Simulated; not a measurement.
# Ca2Na2C3O9, revPBE: a self-consistent calculation at fixed positions

Program: an electronic-structure code (development build), plane waves with its own PAW datasets. The cell is a slab in vacuum. It was generated, and needn't be a real material.

## Input

Lengths are in Å, energies in eV and positions fractional. Keys for the starting density, mixing and convergence are left out.

```yaml
crystal:
  lattice:
    - [4.736506, 0.0, 0.0]
    - [-0.18649, 11.919863, 0.0]
    - [0.0, 0.0, 14.843108]
  atoms:
    - { symbol: Ca, position: [0.501615, 0.212232, 0.203857] }
    - { symbol: Ca, position: [0.481129, 0.507002, 0.14445] }
    - { symbol: Na, position: [0.994343, 0.076973, 0.074148] }
    - { symbol: Na, position: [0.492739, 0.921485, 0.148001] }
    - { symbol: C, position: [0.964298, 0.863776, 0.003544] }
    - { symbol: C, position: [0.98116, 0.566346, 0.044839] }
    - { symbol: O, position: [0.009912, 0.241994, 0.162843] }
    - { symbol: O, position: [0.009404, 0.552199, 0.133943] }
    - { symbol: O, position: [0.765293, 0.919588, 0.022694] }
    - { symbol: O, position: [0.229606, 0.57142, 0.019725] }
    - { symbol: O, position: [0.205155, 0.898483, 0.016105] }
    - { symbol: O, position: [0.77896, 0.569026, 0.010934] }
    - { symbol: C, position: [0.512825, 0.244276, 0.004338] }
    - { symbol: O, position: [0.538479, 0.15568, 0.043835] }
    - { symbol: O, position: [0.509033, 0.329141, 0.053592] }
    - { symbol: O, position: [0.504937, 0.720665, 0.136866] }
kpoints:
  mp_grid: { grid: [4, 2, 1], shift: [0.0, 0.5, 0.0] }
magnetization:
  spin_polarized: false
scf:
  occupations: { method: methfessel_paxton, width: 0.0254 }
  lower_state_search: "off"
hamiltonian:
  pseudopotentials: { kind: paw }
  xc: revpbe
basis:
  ecutwfc: 420
```

## Result

- Free energy: -12481.6636 eV per cell, -780.1040 eV per atom (its zero depends on the PAW datasets)
- Energy extrapolated to zero smearing: -12481.6627 eV per cell
- Valence electrons: 104
- k-points at the start of the run: 4
- Spin: not polarised

Electrons near each atom are the smooth valence density's integral over a sphere (radii in Å: Ca 1.40, Na 1.40, C 1.06, O 0.95). The spheres may overlap, only waves up to 11 Å⁻¹ are summed, and the values aren't ionic charges.

| Atom | Electrons |
|---|---|
| Ca 1 | 8.38 |
| Ca 2 | 8.43 |
| Na 3 | 8.34 |
| Na 4 | 8.28 |
| C 5 | 5.60 |
| C 6 | 7.05 |
| O 7 | 5.45 |
| O 8 | 5.87 |
| O 9 | 6.03 |
| O 10 | 5.95 |
| O 11 | 5.95 |
| O 12 | 6.27 |
| C 13 | 5.45 |
| O 14 | 6.02 |
| O 15 | 5.92 |
| O 16 | 5.30 |

Long-wave Fourier components of the smooth valence density, as its integral over the cell times exp(-iG·r), in electrons:

| h k l | d, Å | Re | Im |
|---|---|---|---|
| 0 0 1 | 14.843 | 79.5 | -49.1 |
| 0 1 0 | 11.920 | 0.35 | -4.73 |
| 0 1 1 | 9.294 | -6.44 | 1.96 |
| 0 1 -1 | 9.294 | 8.09 | -0.38 |
| 0 0 2 | 7.422 | 31.1 | -58.6 |
| 0 1 2 | 6.300 | -1.13 | 9.71 |
| 0 1 -2 | 6.300 | 6.49 | 6.27 |
| 0 2 0 | 5.960 | 7.95 | -9.16 |
| 0 2 1 | 5.531 | 4.57 | -5.09 |
| 0 2 -1 | 5.531 | 17.5 | -6.60 |
| 0 0 3 | 4.948 | 1.46 | -33.3 |
| 1 0 0 | 4.736 | -13.2 | 1.59 |
| 0 2 2 | 4.647 | 6.15 | -5.69 |
| 0 2 -2 | 4.647 | 20.8 | 5.46 |

This state isn't known to be the ground state.
